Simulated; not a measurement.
# U2Mn4, a composed functional: a self-consistent calculation at fixed positions

Program: an electronic-structure code (development build), plane waves with its own PAW datasets. The cell matches entry 1538764 of the Crystallography Open Database, at 1.033 times its volume per atom.

## Input

Lengths are in Å, energies in eV and positions fractional. Keys for the starting density, mixing and convergence are left out.

```yaml
crystal:
  lattice:
    - [0.0, 3.62037815, 3.62037815]
    - [3.62037815, 0.0, 3.62037815]
    - [3.62037815, 3.62037815, 0.0]
  atoms:
    - { symbol: U, position: [0.0, 0.0, 0.0], spin: 2.0 }
    - { symbol: U, position: [0.25, 0.25, 0.25], spin: -2.0 }
    - { symbol: Mn, position: [0.625, 0.625, 0.625], spin: 4.5 }
    - { symbol: Mn, position: [0.125, 0.625, 0.625], spin: -4.5 }
    - { symbol: Mn, position: [0.625, 0.625, 0.125], spin: 4.5 }
    - { symbol: Mn, position: [0.625, 0.125, 0.625], spin: -4.5 }
kpoints:
  mp_grid: { grid: [4, 4, 4], shift: [0, 0, 0] }
magnetization:
  spin_polarized: true
scf:
  occupations: { method: fermi_dirac }
hamiltonian:
  pseudopotentials: { kind: paw }
  xc:
    exchange: pbe
    correlation: pbe
    exx: { coeff: 0.23, omega: 0.214 }
basis:
  ecutwfc: 420
```

## Result

- Free energy: -43769.6571 eV per cell, -7294.9428 eV per atom (its zero depends on the PAW datasets)
- Energy extrapolated to zero smearing: -43769.5835 eV per cell
- Valence electrons: 88
- k-points at the start of the run: 18
- Spin: collinear
- Total spin moment of the cell: about 6.4 μB

Electrons near each atom are the smooth valence density's integral over a sphere (radii in Å: U 1.40, Mn 1.40). The spheres may overlap, only waves up to 11 Å⁻¹ are summed, and the values aren't ionic charges. The spin moments are the program's own, from other spheres that don't overlap.

| Atom | Electrons | Spin moment, μB |
|---|---|---|
| U 1 | 11.19 | -2.69 |
| U 2 | 11.19 | -2.69 |
| Mn 3 | 14.79 | 3.35 |
| Mn 4 | 14.79 | 3.35 |
| Mn 5 | 14.79 | 3.35 |
| Mn 6 | 14.79 | 3.35 |

Long-wave Fourier components of the smooth valence density, as the integral over the cell of the density times exp(-iG·r), in electrons:

| h k l | d, Å | Re | Im |
|---|---|---|---|
| 0 0 1 | 4.181 | -8.91 | 8.91 |
| 0 1 0 | 4.181 | -8.91 | 8.91 |
| 1 0 0 | 4.181 | -8.91 | 8.91 |
| 1 1 1 | 4.181 | -8.91 | -8.91 |
| 0 1 -1 | 2.560 | 7.94 | 0.00 |
| 1 0 -1 | 2.560 | 7.94 | 0.00 |
| 1 1 2 | 2.560 | 7.94 | 0.00 |
| 1 2 1 | 2.560 | 7.94 | 0.00 |
| 1 -1 0 | 2.560 | 7.94 | 0.00 |
| 2 1 1 | 2.560 | 7.94 | 0.00 |
| 0 1 2 | 2.183 | 14.1 | 14.1 |
| 0 2 1 | 2.183 | 14.1 | 14.1 |
| 1 0 2 | 2.183 | 14.1 | 14.1 |
| 1 1 -1 | 2.183 | 14.1 | -14.1 |

This state isn't known to be the ground state. An open f shell has many self-consistent states, and a run often ends in a higher one.
